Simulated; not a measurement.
# Hg2SrBi4, PBEsol: a self-consistent calculation at fixed positions

Program: an electronic-structure code (development build), plane waves with its own PAW datasets. The cell is a crystal's, with a point defect. It was generated, and needn't be a real material.

## Input

Lengths are in Å, energies in eV and positions fractional. Keys for the starting density, mixing and convergence are left out.

```yaml
crystal:
  lattice:
    - [-0.006939, 4.653257, 0.027419]
    - [4.706643, -0.006939, 0.031005]
    - [2.27156, 2.253924, -12.063333]
  atoms:
    - { symbol: Hg, position: [0.731411, 0.243077, 0.507701] }
    - { symbol: Hg, position: [0.23848, 0.767813, 0.496474] }
    - { symbol: Sr, position: [0.107961, 0.114672, 0.765913] }
    - { symbol: Bi, position: [0.329282, 0.297521, 0.344912] }
    - { symbol: Bi, position: [0.663897, 0.672922, 0.65055] }
    - { symbol: Bi, position: [0.515128, 0.005858, 0.009514] }
    - { symbol: Bi, position: [0.001898, 0.487351, 0.997923] }
kpoints:
  mp_grid: { grid: [4, 4, 2], shift: [0.0, 0.0, 0.5] }
magnetization:
  spin_polarized: false
scf:
  occupations: { method: fermi_dirac, width: 0.0903 }
  lower_state_search: "off"
hamiltonian:
  pseudopotentials: { kind: paw }
  xc: pbesol
basis:
  ecutwfc: 420
```

## Result

- Free energy: -79796.4621 eV per cell, -11399.4946 eV per atom (its zero depends on the PAW datasets)
- Energy extrapolated to zero smearing: -79796.4222 eV per cell
- Valence electrons: 110
- k-points at the start of the run: 16
- Spin: not polarised

Electrons near each atom are the smooth valence density's integral over a sphere (radii in Å: Hg 1.40, Sr 1.40, Bi 1.40). The spheres may overlap, only waves up to 11 Å⁻¹ are summed, and the values aren't ionic charges.

| Atom | Electrons |
|---|---|
| Hg 1 | 18.60 |
| Hg 2 | 18.60 |
| Sr 3 | 7.97 |
| Bi 4 | 12.74 |
| Bi 5 | 12.93 |
| Bi 6 | 12.74 |
| Bi 7 | 12.75 |

Long-wave Fourier components of the smooth valence density, as its integral over the cell times exp(-iG·r), in electrons:

| h k l | d, Å | Re | Im |
|---|---|---|---|
| 0 0 1 | 12.091 | -25.5 | 8.90 |
| 0 0 2 | 6.046 | 43.8 | -0.79 |
| 0 1 0 | 4.631 | -0.90 | -6.51 |
| 0 1 1 | 4.608 | -8.35 | 1.12 |
| 1 0 0 | 4.579 | -6.42 | -3.44 |
| 1 0 1 | 4.559 | -5.01 | 5.99 |
| 0 1 -1 | 4.088 | 13.1 | -3.79 |
| 1 0 -1 | 4.050 | 18.8 | -4.62 |
| 0 1 2 | 4.041 | 16.8 | 4.55 |
| 0 0 3 | 4.030 | 7.84 | -5.17 |
| 1 0 2 | 4.010 | 17.8 | 8.07 |
| 0 1 -2 | 3.395 | -13.5 | 1.88 |
| 1 0 -2 | 3.373 | -18.5 | 1.53 |
| 0 1 3 | 3.351 | -14.3 | -7.03 |

This state isn't known to be the ground state.
